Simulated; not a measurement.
# HoF6, r2SCAN: a self-consistent calculation at fixed positions

Program: an electronic-structure code (development build), plane waves with its own PAW datasets. The system is an isolated atom, molecule or cluster in a periodic box.

## Input

Lengths are in Å, energies in eV and positions fractional. Keys for the starting density, mixing and convergence are left out.

```yaml
crystal:
  lattice:
    - [16.045884, 0.0, 0.0]
    - [0.0, 16.045884, 0.0]
    - [0.0, 0.0, 16.045884]
  atoms:
    - { symbol: Ho, position: [0.5, 0.5, 0.5] }
    - { symbol: F, position: [0.646451632, 0.5, 0.5] }
    - { symbol: F, position: [0.5, 0.646451632, 0.5] }
    - { symbol: F, position: [0.353548368, 0.5, 0.5] }
    - { symbol: F, position: [0.5, 0.353548368, 0.5] }
    - { symbol: F, position: [0.5, 0.5, 0.646451632] }
    - { symbol: F, position: [0.5, 0.5, 0.353548368] }
kpoints:
  mp_grid: { grid: [1, 1, 1], shift: [0.0, 0.0, 0.0] }
magnetization:
  spin_polarized: false
scf:
  occupations: { method: fermi_dirac }
hamiltonian:
  pseudopotentials: { kind: paw }
  xc: r2scan
basis:
  ecutwfc: 500
```

## Result

- Free energy: -16179.6580 eV per cell, -2311.3797 eV per atom (its zero depends on the PAW datasets)
- Energy extrapolated to zero smearing: -16179.3265 eV per cell
- Valence electrons: 63
- k-points at the start of the run: 1 (the crystal's symmetry wasn't imposed)
- Spin: not polarised

Electrons near each atom are the smooth valence density's integral over a sphere (radii in Å: Ho 1.40, F 0.96). The spheres may overlap, only waves up to 11 Å⁻¹ are summed, and the values aren't ionic charges.

| Atom | Electrons |
|---|---|
| Ho 1 | 18.46 |
| F 2 | 6.48 |
| F 3 | 6.48 |
| F 4 | 6.48 |
| F 5 | 6.48 |
| F 6 | 6.48 |
| F 7 | 6.48 |

Long-wave Fourier components of the smooth valence density, as its integral over the cell times exp(-iG·r), in electrons:

| h k l | d, Å | Re | Im |
|---|---|---|---|
| 0 0 1 | 16.046 | -56.6 | 0.00 |
| 0 1 0 | 16.046 | -56.6 | 0.00 |
| 1 0 0 | 16.046 | -56.6 | 0.00 |
| 0 1 1 | 11.346 | 50.3 | 0.00 |
| 0 1 -1 | 11.346 | 50.3 | 0.00 |
| 1 0 1 | 11.346 | 50.3 | 0.00 |
| 1 0 -1 | 11.346 | 50.3 | 0.00 |
| 1 1 0 | 11.346 | 50.3 | 0.00 |
| 1 -1 0 | 11.346 | 50.3 | 0.00 |
| 1 1 1 | 9.264 | -44.2 | 0.00 |
| 1 1 -1 | 9.264 | -44.2 | 0.00 |
| 1 -1 1 | 9.264 | -44.2 | 0.00 |
| 1 -1 -1 | 9.264 | -44.2 | 0.00 |
| 0 0 2 | 8.023 | 42.4 | 0.00 |

This state isn't known to be the ground state.
